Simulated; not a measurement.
# HoSn3, LDA: a self-consistent calculation at fixed positions

Program: an electronic-structure code (development build), plane waves with its own PAW datasets. The cell is a slab in vacuum. It was generated, and needn't be a real material.

## Input

Lengths are in Å, energies in eV and positions fractional. Keys for the starting density, mixing and convergence are left out.

```yaml
crystal:
  lattice:
    - [4.596226, 0.0, 0.0]
    - [0.002046, 4.599459, 0.0]
    - [0.0, 0.0, 19.40479414]
  atoms:
    - { symbol: Ho, position: [0.913149, 0.00499, 0.43803608], spin: 4.0 }
    - { symbol: Sn, position: [0.532181, 0.011009, 0.55384759], spin: 0.0 }
    - { symbol: Sn, position: [0.044358, 0.547754, 0.56196392], spin: 0.0 }
    - { symbol: Sn, position: [0.471382, 0.450215, 0.45438155], spin: 0.0 }
kpoints:
  mp_grid: { grid: [4, 4, 1], shift: [0.5, 0.0, 0.0] }
magnetization:
  spin_polarized: true
scf:
  occupations: { method: cold, width: 0.0395 }
hamiltonian:
  pseudopotentials: { kind: paw }
  xc: lda
efield:
  axis: 3
  dipole_correction: true
  amplitude: -0.162
basis:
  ecutwfc: 420
```

## Result

- Free energy: -28737.2843 eV per cell, -7184.3211 eV per atom (its zero depends on the PAW datasets)
- Energy extrapolated to zero smearing: -28737.2859 eV per cell
- Valence electrons: 63
- k-points at the start of the run: 8
- Spin: collinear
- Total spin moment of the cell: about 3.4 μB

Electrons near each atom are the smooth valence density's integral over a sphere (radii in Å: Ho 1.40, Sn 1.40). The spheres may overlap, only waves up to 11 Å⁻¹ are summed, and the values aren't ionic charges. The spin moments are the program's own, from other spheres that don't overlap.

| Atom | Electrons | Spin moment, μB |
|---|---|---|
| Ho 1 | 18.95 | 3.37 |
| Sn 2 | 12.31 | 0.01 |
| Sn 3 | 12.20 | -0.01 |
| Sn 4 | 12.40 | -0.01 |

Long-wave Fourier components of the smooth valence density, as its integral over the cell times exp(-iG·r), in electrons:

| h k l | d, Å | Re | Im |
|---|---|---|---|
| 0 0 1 | 19.405 | -58.1 | -1.88 |
| 0 0 2 | 9.702 | 44.8 | 3.57 |
| 0 0 3 | 6.468 | -26.6 | -4.90 |
| 0 0 4 | 4.851 | 7.46 | 5.66 |
| 0 1 0 | 4.599 | 6.91 | -1.47 |
| 1 0 0 | 4.596 | 3.42 | 6.00 |
| 0 1 1 | 4.476 | -8.36 | -2.17 |
| 0 1 -1 | 4.476 | -4.16 | 5.09 |
| 1 0 1 | 4.473 | 0.47 | -7.41 |
| 1 0 -1 | 4.473 | -5.79 | -3.61 |
| 0 1 2 | 4.156 | 8.19 | 4.91 |
| 0 1 -2 | 4.156 | 0.60 | -7.74 |
| 1 0 2 | 4.154 | -4.99 | 7.58 |
| 1 0 -2 | 4.154 | 6.17 | 0.68 |

This state isn't known to be the ground state. An open f shell has many self-consistent states, and a run often ends in a higher one.
